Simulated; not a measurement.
# GeCs2I6, r2SCAN: a self-consistent calculation at fixed positions

Program: an electronic-structure code (development build), plane waves with its own PAW datasets. The cell is a known structure type with other elements put in, then strained and with its atoms displaced. It was generated, and needn't be a real material.

## Input

Lengths are in Å, energies in eV and positions fractional. Keys for the starting density, mixing and convergence are left out.

```yaml
crystal:
  lattice:
    - [-0.018348, 5.725975, 5.538861]
    - [5.848196, -0.23206, 5.752573]
    - [5.460248, 5.551738, 0.155889]
  atoms:
    - { symbol: Ge, position: [0.992939, 0.997182, 0.971242] }
    - { symbol: Cs, position: [0.304071, 0.239496, 0.244203] }
    - { symbol: Cs, position: [0.755936, 0.739381, 0.778197] }
    - { symbol: I, position: [0.758559, 0.225458, 0.240824] }
    - { symbol: I, position: [0.245027, 0.718429, 0.26027] }
    - { symbol: I, position: [0.243156, 0.746458, 0.768098] }
    - { symbol: I, position: [0.773898, 0.247147, 0.743593] }
    - { symbol: I, position: [0.24866, 0.222423, 0.780789] }
    - { symbol: I, position: [0.787727, 0.715846, 0.236905] }
kpoints:
  mp_grid: { grid: [3, 3, 3], shift: [0.5, 0.0, 0.0] }
magnetization:
  spin_polarized: false
scf:
  occupations: { method: fermi_dirac }
  lower_state_search: "off"
hamiltonian:
  pseudopotentials: { kind: paw }
  xc: r2scan
basis:
  ecutwfc: 500
```

## Result

- Free energy: -60850.3930 eV per cell, -6761.1548 eV per atom (its zero depends on the PAW datasets)
- Energy extrapolated to zero smearing: -60850.3504 eV per cell
- Valence electrons: 134
- k-points at the start of the run: 14
- Spin: not polarised

Electrons near each atom are the smooth valence density's integral over a sphere (radii in Å: Ge 1.40, Cs 1.40, I 1.40). The spheres may overlap, only waves up to 11 Å⁻¹ are summed, and the values aren't ionic charges.

| Atom | Electrons |
|---|---|
| Ge 1 | 12.78 |
| Cs 2 | 6.69 |
| Cs 3 | 6.68 |
| I 4 | 15.10 |
| I 5 | 15.10 |
| I 6 | 15.13 |
| I 7 | 15.14 |
| I 8 | 15.10 |
| I 9 | 15.10 |

Long-wave Fourier components of the smooth valence density, as its integral over the cell times exp(-iG·r), in electrons:

| h k l | d, Å | Re | Im |
|---|---|---|---|
| 0 1 0 | 6.854 | 11.4 | 0.07 |
| 1 0 0 | 6.513 | 18.3 | 0.28 |
| 1 1 1 | 6.500 | 18.7 | 2.99 |
| 0 0 1 | 6.257 | 18.7 | 1.67 |
| 1 0 1 | 5.744 | 28.1 | 2.25 |
| 0 1 1 | 5.644 | 27.8 | 7.43 |
| 1 1 0 | 5.559 | 28.1 | 3.75 |
| 1 -1 0 | 4.176 | -6.02 | -3.10 |
| 1 2 1 | 4.096 | -4.82 | -3.81 |
| 0 1 -1 | 4.008 | -3.92 | -6.76 |
| 2 1 1 | 3.981 | -5.34 | 3.73 |
| 1 1 2 | 3.891 | -5.93 | 0.14 |
| 1 0 -1 | 3.837 | -4.37 | -2.77 |
| 1 -1 1 | 3.546 | 11.6 | 1.92 |

This state isn't known to be the ground state.
